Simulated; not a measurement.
# Zn2Ca4N4, PBE: a self-consistent calculation at fixed positions

Program: an electronic-structure code (development build), plane waves with its own PAW datasets. The cell is strained, with displaced atoms. It was generated, and needn't be a real material. It carries a charge of +1 e.

## Input

Lengths are in Å, energies in eV and positions fractional. Keys for the starting density, mixing and convergence are left out.

```yaml
crystal:
  lattice:
    - [-0.002912, 7.176811, 0.01345]
    - [3.575698, -0.001456, -0.011223]
    - [1.806944, 1.781597, -6.353214]
  atoms:
    - { symbol: Zn, position: [0.993787, 0.997242, 0.978455], spin: 0.1 }
    - { symbol: Zn, position: [0.495636, 0.009162, 0.994038], spin: 0.1 }
    - { symbol: Ca, position: [0.170701, 0.324306, 0.319987], spin: 0.1 }
    - { symbol: Ca, position: [0.673737, 0.326592, 0.336952], spin: 0.1 }
    - { symbol: Ca, position: [0.325068, 0.630249, 0.678538], spin: 0.1 }
    - { symbol: Ca, position: [0.816246, 0.65493, 0.673507], spin: 0.1 }
    - { symbol: "N", position: [0.064821, 0.144411, 0.705225], spin: 0.1 }
    - { symbol: "N", position: [0.577113, 0.135197, 0.708477], spin: 0.1 }
    - { symbol: "N", position: [0.435534, 0.853654, 0.320615], spin: 0.1 }
    - { symbol: "N", position: [0.910537, 0.913315, 0.29638], spin: 0.1 }
kpoints:
  mp_grid: { grid: [3, 5, 3], shift: [0.5, 0.0, 0.5] }
magnetization:
  spin_polarized: true
scf:
  occupations: { method: fermi_dirac, width: 0.0991 }
hamiltonian:
  pseudopotentials: { kind: paw }
  xc: pbe
basis:
  ecutwfc: 420
total_charge: 1.0
```

## Result

- Free energy: -15455.2548 eV per cell, -1545.5255 eV per atom (its zero depends on the PAW datasets)
- Energy extrapolated to zero smearing: -15455.1906 eV per cell
- Valence electrons: 83
- k-points at the start of the run: 23
- Spin: collinear, with every site's spin moment under 0.01 μB

Electrons near each atom are the smooth valence density's integral over a sphere (radii in Å: Zn 1.40, Ca 1.40, N 1.02). The spheres may overlap, only waves up to 11 Å⁻¹ are summed, and the values aren't ionic charges.

| Atom | Electrons |
|---|---|
| Zn 1 | 11.85 |
| Zn 2 | 11.62 |
| Ca 3 | 8.50 |
| Ca 4 | 8.64 |
| Ca 5 | 8.58 |
| Ca 6 | 8.59 |
| N 7 | 4.82 |
| N 8 | 4.79 |
| N 9 | 4.64 |
| N 10 | 4.67 |

Long-wave Fourier components of the smooth valence density, as the integral over the cell of the density times exp(-iG·r), in electrons:

| h k l | d, Å | Re | Im |
|---|---|---|---|
| 1 0 0 | 6.913 | -0.49 | 1.44 |
| 0 0 1 | 6.351 | -0.09 | 2.43 |
| 1 0 1 | 5.465 | 0.89 | -0.31 |
| 1 0 -1 | 4.154 | 0.76 | -1.25 |
| 2 0 0 | 3.457 | 12.3 | 0.79 |
| 2 0 1 | 3.450 | 15.6 | 2.47 |
| 0 1 1 | 3.447 | 12.8 | -0.70 |
| 0 1 0 | 3.436 | 15.1 | -2.66 |
| 1 0 2 | 3.234 | -1.35 | 0.62 |
| 1 1 1 | 3.176 | -1.46 | 1.61 |
| 0 0 2 | 3.175 | -8.72 | 4.39 |
| 1 -1 0 | 3.174 | 1.38 | 2.29 |
| 1 -1 -1 | 3.002 | -0.91 | -1.86 |
| 1 1 0 | 2.989 | 0.67 | 0.84 |

This state isn't known to be the ground state.
